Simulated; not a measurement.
# SbPd2, a composed functional: a self-consistent calculation at fixed positions

Program: an electronic-structure code (development build), plane waves with its own PAW datasets. The cell is a known structure type with other elements put in, then strained and with its atoms displaced. It was generated, and needn't be a real material.

## Input

Lengths are in Å, energies in eV and positions fractional. Keys for the starting density, mixing and convergence are left out.

```yaml
crystal:
  lattice:
    - [3.190454, 0.052513, 0.041542]
    - [-1.549749, 2.721645, -0.052273]
    - [0.050758, -1.902922, 5.984047]
  atoms:
    - { symbol: Sb, position: [0.0016, 0.018145, 0.001876] }
    - { symbol: Pd, position: [0.241282, 0.489825, 0.748748] }
    - { symbol: Pd, position: [0.436793, 0.8313, 0.254418] }
kpoints:
  mp_grid: { grid: [6, 7, 3], shift: [0.0, 0.0, 0.0] }
magnetization:
  spin_polarized: false
scf:
  occupations: { method: tetrahedron }
  lower_state_search: "off"
hamiltonian:
  pseudopotentials: { kind: paw }
  xc: { exchange: b88, correlation: pbe }
basis:
  ecutwfc: 420
```

## Result

- Free energy: -20484.0135 eV per cell, -6828.0045 eV per atom (its zero depends on the PAW datasets)
- Valence electrons: 51
- k-points at the start of the run: 64
- Spin: not polarised

Electrons near each atom are the smooth valence density's integral over a sphere (radii in Å: Sb 1.40, Pd 1.40). The spheres may overlap, only waves up to 11 Å⁻¹ are summed, and the values aren't ionic charges.

| Atom | Electrons |
|---|---|
| Sb 1 | 14.16 |
| Pd 2 | 17.71 |
| Pd 3 | 17.72 |

Long-wave Fourier components of the smooth valence density, as its integral over the cell times exp(-iG·r), in electrons:

| h k l | d, Å | Re | Im |
|---|---|---|---|
| 0 0 1 | 5.960 | 12.2 | -0.14 |
| 0 0 2 | 2.980 | -14.4 | 0.25 |
| 1 0 0 | 2.770 | -1.14 | -15.2 |
| 0 1 -1 | 2.724 | -1.98 | 14.9 |
| 1 -1 0 | 2.673 | -0.22 | 17.9 |
| 1 0 -1 | 2.662 | 1.79 | -10.1 |
| 1 -1 1 | 2.626 | 4.08 | 8.79 |
| 0 1 0 | 2.608 | 2.49 | 7.52 |
| 1 0 1 | 2.384 | 13.0 | 9.00 |
| 0 1 -2 | 2.365 | 12.2 | -8.36 |
| 1 -1 -1 | 2.287 | 10.3 | -6.33 |
| 1 -1 2 | 2.201 | 13.0 | -13.4 |
| 1 0 -2 | 2.192 | 13.7 | 12.1 |
| 0 1 1 | 2.153 | 14.0 | -13.1 |

This state isn't known to be the ground state.
